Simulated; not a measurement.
# Nb2Te8, PBE: a self-consistent calculation at fixed positions

Program: an electronic-structure code (development build), plane waves with its own PAW datasets. The cell is strained, with displaced atoms. It was generated, and needn't be a real material.

## Input

Lengths are in Å, energies in eV and positions fractional. Keys for the starting density, mixing and convergence are left out.

```yaml
crystal:
  lattice:
    - [6.545935, -0.010439, -0.086118]
    - [-0.010439, 6.473117, 0.053215]
    - [-0.090597, 0.055983, 6.884135]
  atoms:
    - { symbol: Nb, position: [0.998997, 0.002106, 0.283926] }
    - { symbol: Nb, position: [0.015709, 0.973924, 0.682118] }
    - { symbol: Te, position: [0.119862, 0.258517, 0.988182] }
    - { symbol: Te, position: [0.648352, 0.116013, 0.026645] }
    - { symbol: Te, position: [0.900605, 0.672504, 0.028484] }
    - { symbol: Te, position: [0.35316, 0.80896, 0.981939] }
    - { symbol: Te, position: [0.840971, 0.326188, 0.458592] }
    - { symbol: Te, position: [0.346764, 0.093827, 0.465846] }
    - { symbol: Te, position: [0.118918, 0.669822, 0.48532] }
    - { symbol: Te, position: [0.716134, 0.876467, 0.526637] }
kpoints:
  mp_grid: { grid: [3, 3, 3], shift: [0.0, 0.0, 0.0] }
magnetization:
  spin_polarized: false
scf:
  occupations: { method: fermi_dirac }
  lower_state_search: "off"
hamiltonian:
  pseudopotentials: { kind: paw }
  xc: pbe
basis:
  ecutwfc: 420
```

## Result

- Free energy: -64942.7179 eV per cell, -6494.2718 eV per atom (its zero depends on the PAW datasets)
- Energy extrapolated to zero smearing: -64942.6468 eV per cell
- Valence electrons: 154
- k-points at the start of the run: 14
- Spin: not polarised

Electrons near each atom are the smooth valence density's integral over a sphere (radii in Å: Nb 1.40, Te 1.40). The spheres may overlap, only waves up to 11 Å⁻¹ are summed, and the values aren't ionic charges.

| Atom | Electrons |
|---|---|
| Nb 1 | 11.74 |
| Nb 2 | 11.83 |
| Te 3 | 14.12 |
| Te 4 | 14.05 |
| Te 5 | 14.06 |
| Te 6 | 14.02 |
| Te 7 | 14.18 |
| Te 8 | 14.25 |
| Te 9 | 14.34 |
| Te 10 | 14.52 |

Long-wave Fourier components of the smooth valence density, as its integral over the cell times exp(-iG·r), in electrons:

| h k l | d, Å | Re | Im |
|---|---|---|---|
| 0 0 1 | 6.882 | -6.61 | -8.60 |
| 1 0 0 | 6.544 | 33.9 | 2.11 |
| 0 1 0 | 6.472 | 38.6 | 5.58 |
| 1 0 -1 | 4.806 | -11.5 | -1.71 |
| 0 1 1 | 4.753 | -12.4 | -0.42 |
| 1 0 1 | 4.681 | -4.64 | -7.57 |
| 0 1 -1 | 4.677 | -0.08 | -1.33 |
| 1 -1 0 | 4.609 | -13.0 | -3.92 |
| 1 1 0 | 4.595 | -5.82 | 2.86 |
| 1 -1 -1 | 3.884 | 1.93 | 3.09 |
| 1 1 -1 | 3.834 | -5.63 | -5.10 |
| 1 1 1 | 3.809 | -4.79 | -4.98 |
| 1 -1 1 | 3.777 | -6.73 | 12.7 |
| 0 0 2 | 3.441 | 66.5 | 2.16 |

This state isn't known to be the ground state.
